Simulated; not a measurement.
# Mg3Ce, PBE: a self-consistent calculation at fixed positions

Program: an electronic-structure code (development build), plane waves with its own PAW datasets. The cell is strained, with displaced atoms. It was generated, and needn't be a real material.

## Input

Lengths are in Å, energies in eV and positions fractional. Keys for the starting density, mixing and convergence are left out.

```yaml
crystal:
  lattice:
    - [0.046501, 3.717605, 3.67194]
    - [3.70041, 0.052346, 3.666096]
    - [3.652529, 3.66388, 0.100226]
  atoms:
    - { symbol: Mg, position: [0.264719, 0.280886, 0.237451] }
    - { symbol: Mg, position: [0.769812, 0.68902, 0.801601] }
    - { symbol: Mg, position: [0.484111, 0.475203, 0.500899] }
    - { symbol: Ce, position: [0.044611, 0.993172, 0.961901] }
kpoints:
  mp_grid: { grid: [4, 4, 4], shift: [0.5, 0.0, 0.0] }
magnetization:
  spin_polarized: false
scf:
  occupations: { method: fermi_dirac }
  lower_state_search: "off"
hamiltonian:
  pseudopotentials: { kind: paw }
  xc: pbe
basis:
  ecutwfc: 420
```

## Result

- Free energy: -12346.7254 eV per cell, -3086.6813 eV per atom (its zero depends on the PAW datasets)
- Energy extrapolated to zero smearing: -12346.5915 eV per cell
- Valence electrons: 42
- k-points at the start of the run: 32
- Spin: not polarised

Electrons near each atom are the smooth valence density's integral over a sphere (radii in Å: Mg 1.40, Ce 1.40). The spheres may overlap, only waves up to 11 Å⁻¹ are summed, and the values aren't ionic charges.

| Atom | Electrons |
|---|---|
| Mg 1 | 9.02 |
| Mg 2 | 9.02 |
| Mg 3 | 8.92 |
| Ce 4 | 9.42 |

Long-wave Fourier components of the smooth valence density, as its integral over the cell times exp(-iG·r), in electrons:

| h k l | d, Å | Re | Im |
|---|---|---|---|
| 1 1 1 | 4.286 | 0.44 | -2.18 |
| 1 0 0 | 4.213 | -1.04 | -2.82 |
| 0 1 0 | 4.205 | -5.60 | -1.41 |
| 0 0 1 | 4.131 | 1.86 | 1.31 |
| 1 0 1 | 3.663 | -0.94 | 3.94 |
| 0 1 1 | 3.652 | -1.95 | 3.27 |
| 1 1 0 | 3.617 | -1.59 | 0.74 |
| 2 1 1 | 2.612 | 22.4 | -1.89 |
| 1 2 1 | 2.604 | 21.8 | 2.25 |
| 1 -1 0 | 2.588 | 22.1 | -3.95 |
| 1 1 2 | 2.585 | 22.3 | -0.95 |
| 1 0 -1 | 2.537 | 22.1 | -0.75 |
| 0 1 -1 | 2.537 | 20.8 | 2.92 |
| 2 1 2 | 2.229 | -1.72 | -2.78 |

This state isn't known to be the ground state.
